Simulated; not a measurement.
# Sr2ZnN2, r2SCAN: a self-consistent calculation at fixed positions

Program: an electronic-structure code (development build), plane waves with its own PAW datasets. The cell is strained, with displaced atoms. It was generated, and needn't be a real material.

## Input

Lengths are in Å, energies in eV and positions fractional. Keys for the starting density, mixing and convergence are left out.

```yaml
crystal:
  lattice:
    - [-0.02508, 3.80578, 0.023502]
    - [3.771451, -0.02508, 0.006673]
    - [1.861996, 1.850939, -6.219311]
  atoms:
    - { symbol: Sr, position: [0.358729, 0.354931, 0.311565] }
    - { symbol: Sr, position: [0.67744, 0.657988, 0.676965] }
    - { symbol: Zn, position: [0.983243, 0.025565, 0.000321] }
    - { symbol: "N", position: [0.129425, 0.172383, 0.711881] }
    - { symbol: "N", position: [0.866766, 0.839683, 0.319715] }
kpoints:
  mp_grid: { grid: [5, 5, 3], shift: [0.0, 0.5, 0.5] }
magnetization:
  spin_polarized: false
scf:
  occupations: { method: gaussian, width: 0.1984 }
  lower_state_search: "off"
hamiltonian:
  pseudopotentials: { kind: paw }
  xc: r2scan
basis:
  ecutwfc: 500
```

## Result

- Free energy: -11208.5788 eV per cell, -2241.7158 eV per atom (its zero depends on the PAW datasets)
- Energy extrapolated to zero smearing: -11208.5788 eV per cell
- Valence electrons: 42
- k-points at the start of the run: 38
- Spin: not polarised

Electrons near each atom are the smooth valence density's integral over a sphere (radii in Å: Sr 1.40, Zn 1.40, N 1.02). The spheres may overlap, only waves up to 11 Å⁻¹ are summed, and the values aren't ionic charges.

| Atom | Electrons |
|---|---|
| Sr 1 | 8.15 |
| Sr 2 | 8.25 |
| Zn 3 | 11.85 |
| N 4 | 4.85 |
| N 5 | 4.80 |

Long-wave Fourier components of the smooth valence density, as the integral over the cell of the density times exp(-iG·r), in electrons:

| h k l | d, Å | Re | Im |
|---|---|---|---|
| 0 0 1 | 6.234 | 0.99 | 0.07 |
| 1 0 0 | 3.652 | 8.64 | 1.78 |
| 1 0 1 | 3.627 | 6.78 | 1.06 |
| 0 1 0 | 3.613 | 6.61 | -1.33 |
| 0 1 1 | 3.606 | 8.60 | -2.23 |
| 0 0 2 | 3.117 | -3.80 | 0.70 |
| 1 0 -1 | 2.824 | 10.5 | -1.08 |
| 0 1 -1 | 2.798 | 9.90 | -2.32 |
| 1 0 2 | 2.789 | 10.1 | 1.68 |
| 0 1 2 | 2.788 | 10.5 | 0.37 |
| 1 -1 0 | 2.697 | 21.9 | 1.81 |
| 1 1 1 | 2.661 | 21.9 | -2.16 |
| 1 -1 -1 | 2.481 | 3.27 | 2.21 |
| 1 -1 1 | 2.469 | 1.52 | 2.18 |

This state isn't known to be the ground state.
